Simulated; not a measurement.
# Si2Ti6B, a composed functional: a self-consistent calculation at fixed positions

Program: an electronic-structure code (development build), plane waves with its own PAW datasets. The cell is disordered. It was generated, and needn't be a real material.

## Input

Lengths are in Å, energies in eV and positions fractional. Keys for the starting density, mixing and convergence are left out.

```yaml
crystal:
  lattice:
    - [4.535997, 0.135508, 0.41739]
    - [0.05359, 5.797865, -0.141523]
    - [0.032048, -0.218378, 5.141099]
  atoms:
    - { symbol: Si, position: [0.826044, 0.989406, 0.777731] }
    - { symbol: Si, position: [0.716752, 0.636115, 0.999365] }
    - { symbol: Ti, position: [0.927164, 0.374699, 0.646278] }
    - { symbol: Ti, position: [0.250054, 0.775893, 0.883355] }
    - { symbol: Ti, position: [0.476667, 0.540546, 0.411265] }
    - { symbol: Ti, position: [0.408206, 0.249115, 0.859301] }
    - { symbol: Ti, position: [0.460715, 0.022923, 0.38304] }
    - { symbol: Ti, position: [0.972588, 0.777303, 0.36769] }
    - { symbol: B, position: [0.149556, 0.30505, 0.245746] }
kpoints:
  mp_grid: { grid: [4, 3, 4], shift: [0.0, 0.0, 0.0] }
magnetization:
  spin_polarized: false
scf:
  occupations: { method: fermi_dirac, width: 0.0116 }
  lower_state_search: "off"
hamiltonian:
  pseudopotentials: { kind: paw }
  xc: { exchange: { rpw86: 0.47, rpbe: 0.53 }, correlation: lyp }
basis:
  ecutwfc: 420
```

## Result

- Free energy: -16517.5224 eV per cell, -1835.2803 eV per atom (its zero depends on the PAW datasets)
- Energy extrapolated to zero smearing: -16517.5196 eV per cell
- Valence electrons: 83
- k-points at the start of the run: 26
- Spin: not polarised

Electrons near each atom are the smooth valence density's integral over a sphere (radii in Å: Si 1.40, Ti 1.40, B 1.15). The spheres may overlap, only waves up to 11 Å⁻¹ are summed, and the values aren't ionic charges.

| Atom | Electrons |
|---|---|
| Si 1 | 3.87 |
| Si 2 | 3.92 |
| Ti 3 | 11.35 |
| Ti 4 | 11.22 |
| Ti 5 | 11.26 |
| Ti 6 | 11.24 |
| Ti 7 | 11.01 |
| Ti 8 | 11.31 |
| B 9 | 2.72 |

Long-wave Fourier components of the smooth valence density, as its integral over the cell times exp(-iG·r), in electrons:

| h k l | d, Å | Re | Im |
|---|---|---|---|
| 0 1 0 | 5.781 | -3.48 | 3.90 |
| 0 0 1 | 5.109 | -11.7 | 3.29 |
| 1 0 0 | 4.532 | -6.75 | -9.88 |
| 0 1 -1 | 3.970 | -7.13 | 3.04 |
| 0 1 1 | 3.701 | 14.0 | -4.41 |
| 1 1 0 | 3.644 | -1.13 | 4.05 |
| 1 0 1 | 3.571 | 0.47 | -3.85 |
| 1 -1 0 | 3.494 | -5.49 | -11.2 |
| 1 0 -1 | 3.235 | -3.88 | -11.1 |
| 1 -1 1 | 3.059 | -1.43 | -11.1 |
| 1 1 1 | 3.018 | 7.36 | 5.59 |
| 1 1 -1 | 2.919 | -1.61 | -0.03 |
| 0 2 0 | 2.891 | -7.91 | 6.17 |
| 1 -1 -1 | 2.736 | 1.26 | 5.89 |

This state isn't known to be the ground state.
